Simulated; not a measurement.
# Ir4B4Y2, a composed functional: a self-consistent calculation at fixed positions

Program: an electronic-structure code (development build), plane waves with its own PAW datasets. The cell is strained, with displaced atoms. It was generated, and needn't be a real material.

## Input

Lengths are in Å, energies in eV and positions fractional. Keys for the starting density, mixing and convergence are left out.

```yaml
crystal:
  lattice:
    - [0.132737, 4.516401, 2.839069]
    - [-0.002694, -4.551894, 2.896139]
    - [5.501336, 0.097069, -2.745136]
  atoms:
    - { symbol: Ir, position: [0.763631, 0.498615, 0.994016] }
    - { symbol: Ir, position: [0.991731, 0.747366, 0.499944] }
    - { symbol: Ir, position: [0.240238, 0.473778, 0.025654] }
    - { symbol: Ir, position: [0.959837, 0.189864, 0.486296] }
    - { symbol: B, position: [0.686449, 0.816683, 0.247169] }
    - { symbol: B, position: [0.05286, 0.450463, 0.262484] }
    - { symbol: B, position: [0.313227, 0.28342, 0.696583] }
    - { symbol: B, position: [0.997088, 0.651827, 0.795879] }
    - { symbol: "Y", position: [0.384099, 0.12576, 0.22919] }
    - { symbol: "Y", position: [0.621308, 0.854098, 0.73613] }
kpoints:
  mp_grid: { grid: [4, 4, 3], shift: [0.0, 0.5, 0.0] }
magnetization:
  spin_polarized: false
scf:
  occupations: { method: fermi_dirac, width: 0.0127 }
  lower_state_search: "off"
hamiltonian:
  pseudopotentials: { kind: paw }
  xc: { exchange: pbe, correlation: lyp }
basis:
  ecutwfc: 420
```

## Result

- Free energy: -56006.8211 eV per cell, -5600.6821 eV per atom (its zero depends on the PAW datasets)
- Energy extrapolated to zero smearing: -56006.8196 eV per cell
- Valence electrons: 102
- k-points at the start of the run: 24
- Spin: not polarised

Electrons near each atom are the smooth valence density's integral over a sphere (radii in Å: Ir 1.40, B 1.15, Y 1.40). The spheres may overlap, only waves up to 11 Å⁻¹ are summed, and the values aren't ionic charges.

| Atom | Electrons |
|---|---|
| Ir 1 | 16.45 |
| Ir 2 | 16.50 |
| Ir 3 | 16.52 |
| Ir 4 | 16.82 |
| B 5 | 3.43 |
| B 6 | 3.42 |
| B 7 | 3.33 |
| B 8 | 3.17 |
| Y 9 | 8.95 |
| Y 10 | 8.92 |

Long-wave Fourier components of the smooth valence density, as its integral over the cell times exp(-iG·r), in electrons:

| h k l | d, Å | Re | Im |
|---|---|---|---|
| 0 0 1 | 5.560 | -0.03 | -3.21 |
| 1 -1 0 | 4.532 | 3.37 | 0.53 |
| 1 0 0 | 4.507 | 19.4 | 3.50 |
| 0 1 0 | 4.501 | -14.6 | 0.20 |
| 0 1 -1 | 4.428 | -19.3 | -3.23 |
| 1 0 -1 | 4.335 | -14.0 | -3.25 |
| 1 -1 1 | 3.565 | -7.51 | -0.27 |
| 1 -1 -1 | 3.463 | 2.34 | -3.22 |
| 1 0 1 | 3.016 | -24.8 | -3.97 |
| 0 1 1 | 2.983 | -30.8 | -2.33 |
| 0 1 -2 | 2.919 | -19.8 | -3.02 |
| 1 1 -1 | 2.865 | -8.41 | -2.81 |
| 1 0 -2 | 2.864 | 30.9 | -1.06 |
| 0 0 2 | 2.780 | 22.2 | -2.74 |

This state isn't known to be the ground state.
